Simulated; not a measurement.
# Mn2P2, r2SCAN: a self-consistent calculation at fixed positions

Program: an electronic-structure code (development build), plane waves with its own PAW datasets. The cell is a known structure type with other elements put in, at an estimated volume. It was generated, and needn't be a real material.

## Input

Lengths are in Å, energies in eV and positions fractional. Keys for the starting density, mixing and convergence are left out.

```yaml
crystal:
  lattice:
    - [5.00455757, 2.50227878, 2.50227878]
    - [2.50227878, 5.00455757, 2.50227878]
    - [2.50227878, 2.50227878, 5.00455757]
  atoms:
    - { symbol: Mn, position: [0.0, 0.0, 0.0], spin: 4.0 }
    - { symbol: Mn, position: [0.5, 0.5, 0.5], spin: 4.0 }
    - { symbol: P, position: [0.25, 0.25, 0.25] }
    - { symbol: P, position: [0.75, 0.75, 0.75] }
kpoints:
  mp_grid: { grid: [6, 6, 6], shift: [0.5, 0.5, 0.5] }
magnetization:
  spin_polarized: true
scf:
  occupations: { method: gaussian, width: 0.0372 }
hamiltonian:
  pseudopotentials: { kind: paw }
  xc: r2scan
basis:
  ecutwfc: 500
```

## Result

- Free energy: -9328.1658 eV per cell, -2332.0415 eV per atom (its zero depends on the PAW datasets)
- Energy extrapolated to zero smearing: -9328.1653 eV per cell
- Valence electrons: 40
- k-points at the start of the run: 28
- Spin: collinear
- Total spin moment of the cell: about 7.8 μB

Electrons near each atom are the smooth valence density's integral over a sphere (radii in Å: Mn 1.40, P 1.39). The spheres may overlap, only waves up to 11 Å⁻¹ are summed, and the values aren't ionic charges. The spin moments are the program's own, from other spheres that don't overlap.

| Atom | Electrons | Spin moment, μB |
|---|---|---|
| Mn 1 | 14.31 | 3.78 |
| Mn 2 | 14.31 | 3.78 |
| P 3 | 4.71 | -0.12 |
| P 4 | 4.71 | -0.12 |

Long-wave Fourier components of the smooth valence density, as the integral over the cell of the density times exp(-iG·r), in electrons:

| h k l | d, Å | Re | Im |
|---|---|---|---|
| 0 1 1 | 2.889 | 16.9 | 0.00 |
| 1 0 1 | 2.889 | 16.9 | 0.00 |
| 1 1 0 | 2.889 | 16.9 | 0.00 |
| 2 2 2 | 2.889 | 16.9 | 0.00 |
| 2 1 1 | 2.502 | 20.4 | 0.00 |
| 1 2 1 | 2.502 | 20.4 | 0.00 |
| 1 1 2 | 2.502 | 20.4 | 0.00 |
| 1 -1 0 | 1.769 | 13.2 | 0.00 |
| 0 1 -1 | 1.769 | 13.2 | 0.00 |
| 1 0 -1 | 1.769 | 13.2 | 0.00 |
| 3 3 2 | 1.769 | 13.2 | 0.00 |
| 2 3 3 | 1.769 | 13.2 | 0.00 |
| 3 2 3 | 1.769 | 13.2 | 0.00 |
| 0 2 0 | 1.509 | 11.0 | 0.00 |

This state isn't known to be the ground state.
